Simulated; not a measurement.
# F2Br6, PBE: a self-consistent calculation at fixed positions

Program: an electronic-structure code (development build), plane waves with its own PAW datasets. The cell is a known structure type with other elements put in, at an estimated volume, with no exact symmetry. It was generated, and needn't be a real material.

## Input

Lengths are in Å, energies in eV and positions fractional. Keys for the starting density, mixing and convergence are left out.

```yaml
crystal:
  lattice:
    - [3.81070517, 6.49810668, -0.09415915]
    - [-3.76878967, 6.47390682, -0.18788784]
    - [0.05187771, -0.09013072, 4.16068918]
  atoms:
    - { symbol: F, position: [0.320472, 0.32734, 0.219448] }
    - { symbol: F, position: [0.666778, 0.662188, 0.722511] }
    - { symbol: Br, position: [0.3661, 0.891646, 0.256316] }
    - { symbol: Br, position: [0.076708, 0.289811, 0.710293] }
    - { symbol: Br, position: [0.729943, 0.354459, 0.26376] }
    - { symbol: Br, position: [0.622331, 0.119531, 0.760323] }
    - { symbol: Br, position: [0.912643, 0.677245, 0.260186] }
    - { symbol: Br, position: [0.275791, 0.613313, 0.757124] }
kpoints:
  mp_grid: { grid: [3, 3, 4], shift: [0.0, 0.5, 0.0] }
magnetization:
  spin_polarized: false
scf:
  occupations: { method: fermi_dirac }
  lower_state_search: "off"
hamiltonian:
  pseudopotentials: { kind: paw }
  xc: pbe
basis:
  ecutwfc: 420
```

## Result

- Free energy: -18306.8203 eV per cell, -2288.3525 eV per atom (its zero depends on the PAW datasets)
- Energy extrapolated to zero smearing: -18306.5783 eV per cell
- Valence electrons: 56
- k-points at the start of the run: 19
- Spin: not polarised

Electrons near each atom are the smooth valence density's integral over a sphere (radii in Å: F 0.96, Br 1.40). The spheres may overlap, only waves up to 11 Å⁻¹ are summed, and the values aren't ionic charges.

| Atom | Electrons |
|---|---|
| F 1 | 6.49 |
| F 2 | 6.49 |
| Br 3 | 5.67 |
| Br 4 | 5.67 |
| Br 5 | 5.67 |
| Br 6 | 5.68 |
| Br 7 | 5.66 |
| Br 8 | 5.66 |

Long-wave Fourier components of the smooth valence density, as its integral over the cell times exp(-iG·r), in electrons:

| h k l | d, Å | Re | Im |
|---|---|---|---|
| 1 0 0 | 6.563 | -5.85 | -0.20 |
| 0 1 0 | 6.521 | -9.73 | -1.69 |
| 1 1 0 | 6.481 | -7.11 | -0.93 |
| 0 0 1 | 4.157 | -1.26 | -0.09 |
| 1 -1 0 | 3.789 | 0.92 | 0.04 |
| 2 1 0 | 3.765 | 2.69 | 0.09 |
| 1 2 0 | 3.742 | 6.83 | -0.89 |
| 0 1 -1 | 3.576 | 4.44 | -0.77 |
| 1 1 -1 | 3.570 | -2.55 | 1.85 |
| 1 0 -1 | 3.512 | 4.02 | -1.05 |
| 1 0 1 | 3.511 | -5.94 | -2.47 |
| 0 1 1 | 3.438 | -3.69 | -1.44 |
| 1 1 1 | 3.432 | 3.53 | 3.87 |
| 2 0 0 | 3.281 | -9.49 | -0.08 |

This state isn't known to be the ground state.
